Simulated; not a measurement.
# O6B4, PBE: a self-consistent calculation at fixed positions

Program: an electronic-structure code (development build), plane waves with its own PAW datasets. The cell is a crystal's, with a point defect. It was generated, and needn't be a real material.

## Input

Lengths are in Å, energies in eV and positions fractional. Keys for the starting density, mixing and convergence are left out.

```yaml
crystal:
  lattice:
    - [2.330985, 3.919244, 0.015632]
    - [2.310592, -3.907188, -0.002392]
    - [-0.011851, -0.009537, -4.149228]
  atoms:
    - { symbol: O, position: [0.246058, 0.225157, 0.513375] }
    - { symbol: O, position: [0.739677, 0.747926, 0.015477] }
    - { symbol: O, position: [0.648854, 0.078278, 0.4279] }
    - { symbol: O, position: [0.322692, 0.900275, 0.940474] }
    - { symbol: B, position: [0.913974, 0.324006, 0.918623] }
    - { symbol: O, position: [0.08453, 0.674902, 0.446787] }
    - { symbol: B, position: [0.30072, 0.994285, 0.560637] }
    - { symbol: O, position: [0.66644, 0.01042, 0.071267] }
    - { symbol: B, position: [0.996888, 0.65673, 0.051414] }
    - { symbol: B, position: [0.00434, 0.319706, 0.590413] }
kpoints:
  mp_grid: { grid: [5, 5, 4], shift: [0.5, 0.0, 0.0] }
magnetization:
  spin_polarized: false
scf:
  occupations: { method: fermi_dirac }
  lower_state_search: "off"
hamiltonian:
  pseudopotentials: { kind: paw }
  xc: pbe
basis:
  ecutwfc: 420
```

## Result

- Free energy: -4015.3433 eV per cell, -401.5343 eV per atom (its zero depends on the PAW datasets)
- Energy extrapolated to zero smearing: -4015.3010 eV per cell
- Valence electrons: 48
- k-points at the start of the run: 51
- Spin: not polarised

Electrons near each atom are the smooth valence density's integral over a sphere (radii in Å: O 0.95, B 1.15). The spheres may overlap, only waves up to 11 Å⁻¹ are summed, and the values aren't ionic charges.

| Atom | Electrons |
|---|---|
| O 1 | 6.21 |
| O 2 | 5.91 |
| O 3 | 5.86 |
| O 4 | 5.98 |
| B 5 | 4.22 |
| O 6 | 6.01 |
| B 7 | 5.96 |
| O 8 | 6.00 |
| B 9 | 4.72 |
| B 10 | 4.61 |

Long-wave Fourier components of the smooth valence density, as its integral over the cell times exp(-iG·r), in electrons:

| h k l | d, Å | Re | Im |
|---|---|---|---|
| 0 0 1 | 4.149 | -0.17 | -1.98 |
| 1 0 0 | 4.001 | 1.37 | 0.32 |
| 0 1 0 | 3.983 | 10.5 | 2.92 |
| 1 -1 0 | 3.913 | -9.57 | 0.09 |
| 1 0 -1 | 2.891 | -8.11 | 7.73 |
| 0 1 -1 | 2.877 | 0.89 | 10.8 |
| 1 0 1 | 2.870 | 0.91 | 9.62 |
| 0 1 1 | 2.870 | 4.19 | 8.13 |
| 1 -1 -1 | 2.853 | -0.91 | 0.59 |
| 1 -1 1 | 2.840 | 1.58 | 3.73 |
| 1 1 0 | 2.321 | -9.34 | 3.72 |
| 2 -1 0 | 2.279 | -7.67 | -2.63 |
| 1 -2 0 | 2.269 | -9.11 | 4.94 |
| 0 0 2 | 2.075 | 16.4 | 2.56 |

This state isn't known to be the ground state.
